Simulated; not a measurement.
# HoIr2, a composed functional: a self-consistent calculation at fixed positions

Program: an electronic-structure code (development build), plane waves with its own PAW datasets. The system is an isolated atom, molecule or cluster in a periodic box.

## Input

Lengths are in Å, energies in eV and positions fractional. Keys for the starting density, mixing and convergence are left out.

```yaml
crystal:
  lattice:
    - [14.966912, 0.0, 0.0]
    - [0.0, 14.966912, 0.0]
    - [0.0, 0.0, 14.966912]
  atoms:
    - { symbol: Ho, position: [0.5, 0.5, 0.5] }
    - { symbol: Ir, position: [0.36581098, 0.5, 0.36581098] }
    - { symbol: Ir, position: [0.63418902, 0.5, 0.36581098] }
kpoints:
  mp_grid: { grid: [1, 1, 1], shift: [0.0, 0.0, 0.0] }
magnetization:
  spin_polarized: false
scf:
  occupations: { method: fermi_dirac }
hamiltonian:
  pseudopotentials: { kind: paw }
  xc: { exchange: r2scan, correlation: pbe }
basis:
  ecutwfc: 500
```

## Result

- Free energy: -35205.4855 eV per cell, -11735.1618 eV per atom (its zero depends on the PAW datasets)
- Energy extrapolated to zero smearing: -35205.1281 eV per cell
- Valence electrons: 55
- k-points at the start of the run: 1 (the crystal's symmetry wasn't imposed)
- Spin: not polarised

Electrons near each atom are the smooth valence density's integral over a sphere (radii in Å: Ho 1.40, Ir 1.40). The spheres may overlap, only waves up to 11 Å⁻¹ are summed, and the values aren't ionic charges.

| Atom | Electrons |
|---|---|
| Ho 1 | 18.85 |
| Ir 2 | 15.52 |
| Ir 3 | 15.52 |

Long-wave Fourier components of the smooth valence density, as its integral over the cell times exp(-iG·r), in electrons:

| h k l | d, Å | Re | Im |
|---|---|---|---|
| 0 0 1 | 14.967 | -42.5 | -25.3 |
| 0 1 0 | 14.967 | -53.7 | 0.00 |
| 1 0 0 | 14.967 | -42.5 | 0.00 |
| 0 1 1 | 10.583 | 41.6 | 24.6 |
| 0 1 -1 | 10.583 | 41.6 | -24.6 |
| 1 0 1 | 10.583 | 34.2 | 16.6 |
| 1 0 -1 | 10.583 | 34.2 | -16.6 |
| 1 1 0 | 10.583 | 41.5 | 0.00 |
| 1 -1 0 | 10.583 | 41.5 | 0.00 |
| 1 1 1 | 8.641 | -33.5 | -16.1 |
| 1 1 -1 | 8.641 | -33.5 | 16.1 |
| 1 -1 1 | 8.641 | -33.5 | -16.1 |
| 1 -1 -1 | 8.641 | -33.5 | 16.1 |
| 0 0 2 | 7.484 | 15.6 | 31.4 |

This state isn't known to be the ground state.
